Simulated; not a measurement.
# TbIrO6Ba2F, a composed functional: a self-consistent calculation at fixed positions

Program: an electronic-structure code (development build), plane waves with its own PAW datasets. The cell is a crystal's, with a point defect. It was generated, and needn't be a real material.

## Input

Lengths are in Å, energies in eV and positions fractional. Keys for the starting density, mixing and convergence are left out.

```yaml
crystal:
  lattice:
    - [0.016778, 4.40447, 4.437222]
    - [4.33136, 0.046707, 4.407293]
    - [4.345225, 4.388406, 0.032842]
  atoms:
    - { symbol: Tb, position: [0.501273, 0.502511, 0.495021] }
    - { symbol: Ir, position: [0.004133, 0.987326, 0.006033] }
    - { symbol: O, position: [0.755836, 0.235274, 0.245836] }
    - { symbol: O, position: [0.235258, 0.776945, 0.240074] }
    - { symbol: O, position: [0.225045, 0.781451, 0.768371] }
    - { symbol: O, position: [0.778936, 0.234367, 0.752684] }
    - { symbol: O, position: [0.233457, 0.233304, 0.760779] }
    - { symbol: O, position: [0.767761, 0.749192, 0.236147] }
    - { symbol: Ba, position: [0.253182, 0.255626, 0.252106] }
    - { symbol: Ba, position: [0.757772, 0.747643, 0.747105] }
    - { symbol: F, position: [0.077896, 0.296038, 0.731166] }
kpoints:
  mp_grid: { grid: [4, 4, 4], shift: [0.5, 0.0, 0.5] }
magnetization:
  spin_polarized: false
scf:
  occupations: { method: methfessel_paxton, width: 0.0429 }
  lower_state_search: "off"
hamiltonian:
  pseudopotentials: { kind: paw }
  xc: { exchange: { rpw86: 0.85, slater: 0.15 }, correlation: lda }
basis:
  ecutwfc: 420
```

## Result

- Free energy: -38383.7915 eV per cell, -3489.4356 eV per atom (its zero depends on the PAW datasets)
- Energy extrapolated to zero smearing: -38383.7909 eV per cell
- Valence electrons: 99
- k-points at the start of the run: 32
- Spin: not polarised

Electrons near each atom are the smooth valence density's integral over a sphere (radii in Å: Tb 1.40, Ir 1.40, O 0.95, Ba 1.40, F 0.96). The spheres may overlap, only waves up to 11 Å⁻¹ are summed, and the values aren't ionic charges.

| Atom | Electrons |
|---|---|
| Tb 1 | 16.99 |
| Ir 2 | 16.44 |
| O 3 | 5.66 |
| O 4 | 5.66 |
| O 5 | 5.71 |
| O 6 | 5.67 |
| O 7 | 8.02 |
| O 8 | 5.62 |
| Ba 9 | 7.33 |
| Ba 10 | 7.35 |
| F 11 | 8.62 |

Long-wave Fourier components of the smooth valence density, as its integral over the cell times exp(-iG·r), in electrons:

| h k l | d, Å | Re | Im |
|---|---|---|---|
| 1 1 1 | 5.082 | 6.08 | -3.50 |
| 1 0 0 | 5.056 | 7.58 | -2.84 |
| 0 0 1 | 5.032 | -0.65 | 4.90 |
| 0 1 0 | 5.011 | -0.25 | -4.52 |
| 1 1 0 | 4.405 | 23.0 | -4.67 |
| 1 0 1 | 4.373 | 28.7 | 5.82 |
| 0 1 1 | 4.330 | 32.4 | 1.39 |
| 2 1 1 | 3.126 | 22.8 | -4.62 |
| 1 2 1 | 3.089 | 16.1 | -3.67 |
| 1 1 2 | 3.088 | 22.5 | 6.12 |
| 1 0 -1 | 3.087 | 17.2 | -6.32 |
| 0 1 -1 | 3.082 | 15.3 | 2.69 |
| 1 -1 0 | 3.066 | 21.0 | 2.45 |
| 2 2 1 | 2.663 | -7.05 | -0.38 |

This state isn't known to be the ground state.
